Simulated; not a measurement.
# Ta2I4O2, PBE: a self-consistent calculation at fixed positions

Program: an electronic-structure code (development build), plane waves with its own PAW datasets. The cell matches entry 2004011 of the Crystallography Open Database, at 1.003 times its volume per atom.

## Input

Lengths are in Å, energies in eV and positions fractional. Keys for the starting density, mixing and convergence are left out.

```yaml
crystal:
  lattice:
    - [0.0, 3.866609, 0.0]
    - [7.660045, -1.933304, 0.0]
    - [1.977318, 0.0, -7.20807]
  atoms:
    - { symbol: Ta, position: [0.00031, 0.00062, 0.7074] }
    - { symbol: Ta, position: [0.99969, 0.99938, 0.2926] }
    - { symbol: I, position: [0.12782, 0.25564, 0.9322] }
    - { symbol: I, position: [0.87218, 0.74436, 0.0678] }
    - { symbol: I, position: [0.15473, 0.30946, 0.4143] }
    - { symbol: I, position: [0.84527, 0.69054, 0.5857] }
    - { symbol: O, position: [0.4977, 0.9954, 0.707] }
    - { symbol: O, position: [0.5023, 0.0046, 0.293] }
kpoints:
  mp_grid: { grid: [5, 3, 3], shift: [0.5, 0.5, 0.5] }
magnetization:
  spin_polarized: false
scf:
  occupations: { method: fermi_dirac }
  lower_state_search: "off"
hamiltonian:
  pseudopotentials: { kind: paw }
  xc: pbe
basis:
  ecutwfc: 420
```

## Result

- Free energy: -51056.4520 eV per cell, -6382.0565 eV per atom (its zero depends on the PAW datasets)
- Energy extrapolated to zero smearing: -51056.4507 eV per cell
- Valence electrons: 106
- k-points at the start of the run: 23
- Spin: not polarised

Electrons near each atom are the smooth valence density's integral over a sphere (radii in Å: Ta 1.40, I 1.40, O 0.95). The spheres may overlap, only waves up to 11 Å⁻¹ are summed, and the values aren't ionic charges.

| Atom | Electrons |
|---|---|
| Ta 1 | 11.45 |
| Ta 2 | 11.45 |
| I 3 | 15.14 |
| I 4 | 15.14 |
| I 5 | 15.17 |
| I 6 | 15.17 |
| O 7 | 5.77 |
| O 8 | 5.77 |

Long-wave Fourier components of the smooth valence density, as the integral over the cell of the density times exp(-iG·r), in electrons:

| h k l | d, Å | Re | Im |
|---|---|---|---|
| 0 1 0 | 7.387 | 21.8 | 0.00 |
| 0 0 1 | 7.208 | -7.37 | 0.00 |
| 0 1 1 | 6.015 | -2.52 | 0.00 |
| 0 1 -1 | 4.588 | 1.55 | 0.00 |
| 1 0 0 | 3.741 | 36.0 | 0.00 |
| 1 -1 0 | 3.741 | 36.0 | 0.00 |
| 0 2 1 | 3.709 | -6.40 | 0.00 |
| 0 2 0 | 3.694 | -15.2 | 0.00 |
| 0 1 2 | 3.641 | 10.6 | 0.00 |
| 0 0 2 | 3.604 | 4.77 | 0.00 |
| 1 0 1 | 3.415 | -0.76 | 0.00 |
| 1 -1 -1 | 3.415 | -0.76 | 0.00 |
| 1 -1 1 | 3.233 | 4.40 | 0.00 |
| 1 0 -1 | 3.233 | 4.40 | 0.00 |

This state isn't known to be the ground state.
